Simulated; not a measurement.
# B2BiO6, PBE: a self-consistent calculation at fixed positions

Program: an electronic-structure code (development build), plane waves with its own PAW datasets. The cell is a crystal's, with a point defect. It was generated, and needn't be a real material.

## Input

Lengths are in Å, energies in eV and positions fractional. Keys for the starting density, mixing and convergence are left out.

```yaml
crystal:
  lattice:
    - [3.683178, 2.489636, 0.013015]
    - [3.699679, -2.513153, -0.041867]
    - [1.843446, -0.074684, -5.989999]
  atoms:
    - { symbol: B, position: [0.719244, 0.291987, 0.495842] }
    - { symbol: B, position: [0.275125, 0.202042, 0.312025] }
    - { symbol: Bi, position: [0.005606, 0.998279, 0.998581] }
    - { symbol: O, position: [0.384743, 0.305144, 0.45084] }
    - { symbol: O, position: [0.69037, 0.587038, 0.544308] }
    - { symbol: O, position: [0.497622, 0.086873, 0.126997] }
    - { symbol: O, position: [0.903967, 0.501129, 0.868586] }
    - { symbol: O, position: [0.796563, 0.021973, 0.690414] }
    - { symbol: O, position: [0.960726, 0.195723, 0.340686] }
kpoints:
  mp_grid: { grid: [5, 5, 3], shift: [0.0, 0.0, 0.5] }
magnetization:
  spin_polarized: false
scf:
  occupations: { method: fermi_dirac, width: 0.0909 }
  lower_state_search: "off"
hamiltonian:
  pseudopotentials: { kind: paw }
  xc: pbe
basis:
  ecutwfc: 420
```

## Result

- Free energy: -16107.5828 eV per cell, -1789.7314 eV per atom (its zero depends on the PAW datasets)
- Energy extrapolated to zero smearing: -16107.4701 eV per cell
- Valence electrons: 57
- k-points at the start of the run: 38
- Spin: not polarised

Electrons near each atom are the smooth valence density's integral over a sphere (radii in Å: B 1.15, Bi 1.40, O 0.95). The spheres may overlap, only waves up to 11 Å⁻¹ are summed, and the values aren't ionic charges.

| Atom | Electrons |
|---|---|
| B 1 | 5.83 |
| B 2 | 5.36 |
| Bi 3 | 12.69 |
| O 4 | 5.92 |
| O 5 | 5.56 |
| O 6 | 5.81 |
| O 7 | 5.38 |
| O 8 | 5.59 |
| O 9 | 6.13 |

Long-wave Fourier components of the smooth valence density, as its integral over the cell times exp(-iG·r), in electrons:

| h k l | d, Å | Re | Im |
|---|---|---|---|
| 0 0 1 | 5.982 | 0.94 | -1.57 |
| 1 0 0 | 4.080 | 9.14 | 9.86 |
| 0 1 0 | 4.078 | 10.0 | -13.6 |
| 0 1 1 | 3.715 | 3.52 | 0.64 |
| 1 0 1 | 3.642 | 2.02 | 1.72 |
| 1 1 1 | 3.531 | 1.53 | 2.00 |
| 1 1 0 | 3.524 | 2.91 | -0.57 |
| 1 0 -1 | 3.152 | 17.9 | -7.03 |
| 0 1 -1 | 3.105 | 18.5 | 8.63 |
| 0 0 2 | 2.991 | 10.0 | 2.18 |
| 1 1 2 | 2.714 | 10.7 | -1.46 |
| 1 1 -1 | 2.704 | 2.97 | -0.42 |
| 0 1 2 | 2.666 | 4.11 | -7.13 |
| 1 0 2 | 2.612 | 3.77 | 8.00 |

This state isn't known to be the ground state.
